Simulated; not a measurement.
# B4Cd2I4, r2SCAN: a self-consistent calculation at fixed positions

Program: an electronic-structure code (development build), plane waves with its own PAW datasets. The cell is a known structure type with other elements put in, at an estimated volume. It was generated, and needn't be a real material.

## Input

Lengths are in Å, energies in eV and positions fractional. Keys for the starting density, mixing and convergence are left out.

```yaml
crystal:
  lattice:
    - [7.199774, 0.0, 0.0]
    - [0.0, 7.199774, 0.0]
    - [0.0, 0.0, 4.734011]
  atoms:
    - { symbol: B, position: [0.3624, 0.8624, 0.5] }
    - { symbol: B, position: [0.1376, 0.3624, 0.5] }
    - { symbol: B, position: [0.6376, 0.1376, 0.5] }
    - { symbol: B, position: [0.8624, 0.6376, 0.5] }
    - { symbol: Cd, position: [0.0, 0.0, 0.0] }
    - { symbol: Cd, position: [0.5, 0.5, 0.0] }
    - { symbol: I, position: [0.1619, 0.6619, 0.5] }
    - { symbol: I, position: [0.3381, 0.1619, 0.5] }
    - { symbol: I, position: [0.8381, 0.3381, 0.5] }
    - { symbol: I, position: [0.6619, 0.8381, 0.5] }
kpoints:
  mp_grid: { grid: [3, 3, 4], shift: [0.5, 0.5, 0.5] }
magnetization:
  spin_polarized: false
scf:
  occupations: { method: cold, width: 0.0895 }
  lower_state_search: "off"
hamiltonian:
  pseudopotentials: { kind: paw }
  xc: r2scan
basis:
  ecutwfc: 500
```

## Result

- Free energy: -47253.3479 eV per cell, -4725.3348 eV per atom (its zero depends on the PAW datasets)
- Energy extrapolated to zero smearing: -47253.3540 eV per cell
- Valence electrons: 120
- k-points at the start of the run: 6
- Spin: not polarised

Electrons near each atom are the smooth valence density's integral over a sphere (radii in Å: B 1.15, Cd 1.40, I 1.40). The spheres may overlap, only waves up to 11 Å⁻¹ are summed, and the values aren't ionic charges.

| Atom | Electrons |
|---|---|
| B 1 | 2.99 |
| B 2 | 2.99 |
| B 3 | 2.99 |
| B 4 | 2.99 |
| Cd 5 | 18.65 |
| Cd 6 | 18.65 |
| I 7 | 15.39 |
| I 8 | 15.39 |
| I 9 | 15.39 |
| I 10 | 15.39 |

Long-wave Fourier components of the smooth valence density, as its integral over the cell times exp(-iG·r), in electrons:

| h k l | d, Å | Re | Im |
|---|---|---|---|
| 1 1 0 | 5.091 | 15.3 | 0.00 |
| 1 -1 0 | 5.091 | 15.3 | 0.00 |
| 0 0 1 | 4.734 | -28.3 | 0.00 |
| 0 2 0 | 3.600 | 8.31 | 0.00 |
| 2 0 0 | 3.600 | 8.31 | 0.00 |
| 1 1 1 | 3.467 | 44.6 | 0.00 |
| 1 1 -1 | 3.467 | 44.6 | 0.00 |
| 1 -1 1 | 3.467 | 44.6 | 0.00 |
| 1 -1 -1 | 3.467 | 44.6 | 0.00 |
| 1 2 0 | 3.220 | -27.6 | 0.00 |
| 1 -2 0 | 3.220 | 27.6 | 0.00 |
| 2 1 0 | 3.220 | 27.6 | 0.00 |
| 2 -1 0 | 3.220 | -27.6 | 0.00 |
| 0 2 1 | 2.865 | 44.2 | 0.00 |

This state isn't known to be the ground state.
